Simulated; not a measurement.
# Cd2Rh4O8, PBEsol: a self-consistent calculation at fixed positions

Program: an electronic-structure code (development build), plane waves with its own PAW datasets. The cell is a slab in vacuum. It was generated, and needn't be a real material.

## Input

Lengths are in Å, energies in eV and positions fractional. Keys for the starting density, mixing and convergence are left out.

```yaml
crystal:
  lattice:
    - [6.335431, 0.0, 0.0]
    - [3.240617, -5.397571, 0.0]
    - [0.0, 0.0, 13.058356]
  atoms:
    - { symbol: Cd, position: [0.040798, 0.089228, 0.103672] }
    - { symbol: Cd, position: [0.38805, 0.442298, 0.204543] }
    - { symbol: Rh, position: [0.85073, 0.922315, 0.333053] }
    - { symbol: Rh, position: [0.335597, 0.919061, 0.345672] }
    - { symbol: Rh, position: [0.846583, 0.453568, 0.337779] }
    - { symbol: Rh, position: [0.711538, 0.766275, 0.142212] }
    - { symbol: O, position: [0.535207, 0.645335, 0.23676] }
    - { symbol: O, position: [0.455791, 0.897169, 0.061813] }
    - { symbol: O, position: [0.578304, 0.052672, 0.251037] }
    - { symbol: O, position: [0.047753, 0.107501, 0.260259] }
    - { symbol: O, position: [0.992559, 0.622032, 0.25241] }
    - { symbol: O, position: [0.880697, 0.894046, 0.054012] }
    - { symbol: O, position: [0.450603, 0.419044, 0.042467] }
    - { symbol: O, position: [0.897332, 0.446379, 0.051495] }
kpoints:
  mp_grid: { grid: [4, 4, 1], shift: [0.5, 0.5, 0.0] }
magnetization:
  spin_polarized: false
scf:
  occupations: { method: fermi_dirac, width: 0.0846 }
  lower_state_search: "off"
hamiltonian:
  pseudopotentials: { kind: paw }
  xc: pbesol
basis:
  ecutwfc: 420
```

## Result

- Free energy: -46184.7006 eV per cell, -3298.9072 eV per atom (its zero depends on the PAW datasets)
- Energy extrapolated to zero smearing: -46184.4812 eV per cell
- Valence electrons: 156
- k-points at the start of the run: 8
- Spin: not polarised

Electrons near each atom are the smooth valence density's integral over a sphere (radii in Å: Cd 1.40, Rh 1.40, O 0.95). The spheres may overlap, only waves up to 11 Å⁻¹ are summed, and the values aren't ionic charges.

| Atom | Electrons |
|---|---|
| Cd 1 | 18.96 |
| Cd 2 | 18.94 |
| Rh 3 | 16.45 |
| Rh 4 | 16.10 |
| Rh 5 | 16.03 |
| Rh 6 | 16.88 |
| O 7 | 5.63 |
| O 8 | 5.56 |
| O 9 | 5.65 |
| O 10 | 5.60 |
| O 11 | 5.63 |
| O 12 | 5.44 |
| O 13 | 5.23 |
| O 14 | 5.40 |

Long-wave Fourier components of the smooth valence density, as its integral over the cell times exp(-iG·r), in electrons:

| h k l | d, Å | Re | Im |
|---|---|---|---|
| 0 0 1 | 13.058 | 27.7 | -116 |
| 0 0 2 | 6.529 | -38.1 | -14.7 |
| 1 1 0 | 5.496 | -1.06 | -14.7 |
| 1 0 0 | 5.432 | 7.87 | 15.8 |
| 0 1 0 | 5.398 | 12.2 | 13.8 |
| 1 1 1 | 5.066 | -4.88 | 3.28 |
| 1 1 -1 | 5.066 | 10.9 | 0.21 |
| 1 0 1 | 5.015 | 11.0 | -2.06 |
| 1 0 -1 | 5.015 | -10.6 | 3.87 |
| 0 1 1 | 4.988 | 11.2 | -9.25 |
| 0 1 -1 | 4.988 | -11.8 | 3.51 |
| 0 0 3 | 4.353 | 21.1 | -10.9 |
| 1 1 2 | 4.205 | 7.69 | -11.1 |
| 1 1 -2 | 4.205 | -4.46 | -4.72 |

This state isn't known to be the ground state.
